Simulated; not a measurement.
# SmSi2Ru2, PBE: a self-consistent calculation at fixed positions

Program: an electronic-structure code (development build), plane waves with its own PAW datasets. The cell matches entry 1538169 of the Crystallography Open Database, at 1.017 times its volume per atom.

## Input

Lengths are in Å, energies in eV and positions fractional. Keys for the starting density, mixing and convergence are left out.

```yaml
crystal:
  lattice:
    - [0.0, 4.194444, 0.0]
    - [4.194444, 0.0, 0.0]
    - [2.097222, 2.097222, -4.857198]
  atoms:
    - { symbol: Sm, position: [0.0, 0.0, 0.0] }
    - { symbol: Si, position: [0.375, 0.375, 0.25] }
    - { symbol: Si, position: [0.625, 0.625, 0.75] }
    - { symbol: Ru, position: [0.75, 0.25, 0.5] }
    - { symbol: Ru, position: [0.25, 0.75, 0.5] }
kpoints:
  mp_grid: { grid: [5, 5, 4], shift: [0.0, 0.0, 0.0] }
magnetization:
  spin_polarized: false
scf:
  occupations: { method: fermi_dirac }
  lower_state_search: "off"
hamiltonian:
  pseudopotentials: { kind: paw }
  xc: pbe
basis:
  ecutwfc: 420
```

## Result

- Free energy: -21273.2694 eV per cell, -4254.6539 eV per atom (its zero depends on the PAW datasets)
- Energy extrapolated to zero smearing: -21272.8883 eV per cell
- Valence electrons: 56
- k-points at the start of the run: 33
- Spin: not polarised

Electrons near each atom are the smooth valence density's integral over a sphere (radii in Å: Sm 1.40, Si 1.40, Ru 1.40). The spheres may overlap, only waves up to 11 Å⁻¹ are summed, and the values aren't ionic charges.

| Atom | Electrons |
|---|---|
| Sm 1 | 13.69 |
| Si 2 | 3.87 |
| Si 3 | 3.87 |
| Ru 4 | 15.36 |
| Ru 5 | 15.36 |

Long-wave Fourier components of the smooth valence density, as its integral over the cell times exp(-iG·r), in electrons:

| h k l | d, Å | Re | Im |
|---|---|---|---|
| 0 0 1 | 4.857 | -14.0 | 0.00 |
| 0 1 0 | 3.851 | 8.02 | 0.00 |
| 0 1 1 | 3.851 | 8.02 | 0.00 |
| 1 0 0 | 3.851 | 8.02 | 0.00 |
| 1 0 1 | 3.851 | 8.02 | 0.00 |
| 1 1 1 | 2.966 | -8.51 | 0.00 |
| 1 -1 0 | 2.966 | -8.51 | 0.00 |
| 0 1 2 | 2.563 | 8.15 | 0.00 |
| 0 1 -1 | 2.563 | 8.15 | 0.00 |
| 1 0 2 | 2.563 | 8.15 | 0.00 |
| 1 0 -1 | 2.563 | 8.15 | 0.00 |
| 1 1 0 | 2.531 | 23.2 | 0.00 |
| 1 1 2 | 2.531 | 23.2 | 0.00 |
| 1 -1 1 | 2.531 | 23.2 | 0.00 |

This state isn't known to be the ground state.
